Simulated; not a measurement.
# SnNiTh, PBE with spin-orbit coupling: a self-consistent calculation at fixed positions

Program: an electronic-structure code (development build), plane waves with its own PAW datasets. The cell matches entry 1523357 of the Crystallography Open Database, at 1.050 times its volume per atom.

## Input

Lengths are in Å, energies in eV and positions fractional. Keys for the starting density, mixing and convergence are left out.

```yaml
crystal:
  lattice:
    - [0.0, 3.32516495, 3.32516495]
    - [3.32516495, 0.0, 3.32516495]
    - [3.32516495, 3.32516495, 0.0]
  atoms:
    - { symbol: Sn, position: [0.0, 0.0, 0.0] }
    - { symbol: Ni, position: [0.25, 0.25, 0.25], spin: 2, spin_axis: [0.70711, 0.70711, 0.0] }
    - { symbol: Th, position: [0.5, 0.5, 0.5] }
kpoints:
  mp_grid: { grid: [5, 5, 5], shift: [0.0, 0.0, 0.0] }
magnetization:
  noncollinear: true
  spin_orbit: true
scf:
  occupations: { method: fermi_dirac, width: 0.0148 }
hamiltonian:
  pseudopotentials: { kind: paw_fr }
  xc: pbe
basis:
  ecutwfc: 420
```

## Result

- Free energy: -25175.3840 eV per cell, -8391.7947 eV per atom (its zero depends on the PAW datasets)
- Energy extrapolated to zero smearing: -25175.3840 eV per cell
- Valence electrons: 44
- k-points at the start of the run: 45
- Spin: spinor wavefunctions, with every site's spin moment under 0.01 μB

Electrons near each atom are the smooth valence density's integral over a sphere (radii in Å: Sn 1.40, Ni 1.38, Th 1.40). The spheres may overlap, only waves up to 11 Å⁻¹ are summed, and the values aren't ionic charges.

| Atom | Electrons |
|---|---|
| Sn 1 | 12.32 |
| Ni 2 | 17.66 |
| Th 3 | 8.49 |

Long-wave Fourier components of the smooth valence density, as the integral over the cell of the density times exp(-iG·r), in electrons:

| h k l | d, Å | Re | Im |
|---|---|---|---|
| 0 1 0 | 3.840 | 4.09 | -15.1 |
| 1 0 0 | 3.840 | 4.09 | -15.1 |
| 0 0 1 | 3.840 | 4.09 | -15.1 |
| 1 1 1 | 3.840 | 4.09 | 15.1 |
| 0 1 1 | 3.325 | -0.80 | 0.00 |
| 1 0 1 | 3.325 | -0.80 | 0.00 |
| 1 1 0 | 3.325 | -0.80 | 0.00 |
| 1 -1 0 | 2.351 | 20.2 | 0.00 |
| 0 1 -1 | 2.351 | 20.2 | 0.00 |
| 1 0 -1 | 2.351 | 20.2 | 0.00 |
| 1 2 1 | 2.351 | 20.2 | 0.00 |
| 2 1 1 | 2.351 | 20.2 | 0.00 |
| 1 1 2 | 2.351 | 20.2 | 0.00 |
| 0 2 1 | 2.005 | 4.12 | 10.4 |

This state isn't known to be the ground state.
